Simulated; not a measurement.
# BaCl2, r2SCAN: a self-consistent calculation at fixed positions

Program: an electronic-structure code (development build), plane waves with its own PAW datasets. The cell matches entry 9009003 of the Crystallography Open Database, at 1.008 times its volume per atom.

## Input

Lengths are in Å, energies in eV and positions fractional. Keys for the starting density, mixing and convergence are left out.

```yaml
crystal:
  lattice:
    - [0.0, 3.67988, 3.67988]
    - [3.67988, 0.0, 3.67988]
    - [3.67988, 3.67988, 0.0]
  atoms:
    - { symbol: Ba, position: [0.0, 0.0, 0.0] }
    - { symbol: Cl, position: [0.25, 0.25, 0.25] }
    - { symbol: Cl, position: [0.75, 0.75, 0.75] }
kpoints:
  mp_grid: { grid: [4, 4, 4], shift: [0.0, 0.0, 0.0] }
magnetization:
  spin_polarized: false
scf:
  occupations: { method: fermi_dirac }
  lower_state_search: "off"
hamiltonian:
  pseudopotentials: { kind: paw }
  xc: r2scan
basis:
  ecutwfc: 500
```

## Result

- Free energy: -8140.3489 eV per cell, -2713.4496 eV per atom (its zero depends on the PAW datasets)
- Energy extrapolated to zero smearing: -8140.3489 eV per cell
- Valence electrons: 24
- k-points at the start of the run: 8
- Spin: not polarised

Electrons near each atom are the smooth valence density's integral over a sphere (radii in Å: Ba 1.40, Cl 1.28). The spheres may overlap, only waves up to 11 Å⁻¹ are summed, and the values aren't ionic charges.

| Atom | Electrons |
|---|---|
| Ba 1 | 7.30 |
| Cl 2 | 6.25 |
| Cl 3 | 6.25 |

Long-wave Fourier components of the smooth valence density, as its integral over the cell times exp(-iG·r), in electrons:

| h k l | d, Å | Re | Im |
|---|---|---|---|
| 0 1 0 | 4.249 | 5.49 | 0.00 |
| 1 0 0 | 4.249 | 5.49 | 0.00 |
| 0 0 1 | 4.249 | 5.49 | 0.00 |
| 1 1 1 | 4.249 | 5.49 | 0.00 |
| 0 1 1 | 3.680 | -4.43 | 0.00 |
| 1 0 1 | 3.680 | -4.43 | 0.00 |
| 1 1 0 | 3.680 | -4.43 | 0.00 |
| 1 -1 0 | 2.602 | 8.12 | 0.00 |
| 0 1 -1 | 2.602 | 8.12 | 0.00 |
| 1 0 -1 | 2.602 | 8.12 | 0.00 |
| 1 1 2 | 2.602 | 8.12 | 0.00 |
| 1 2 1 | 2.602 | 8.12 | 0.00 |
| 2 1 1 | 2.602 | 8.12 | 0.00 |
| 0 2 1 | 2.219 | 1.56 | 0.00 |

This state isn't known to be the ground state.
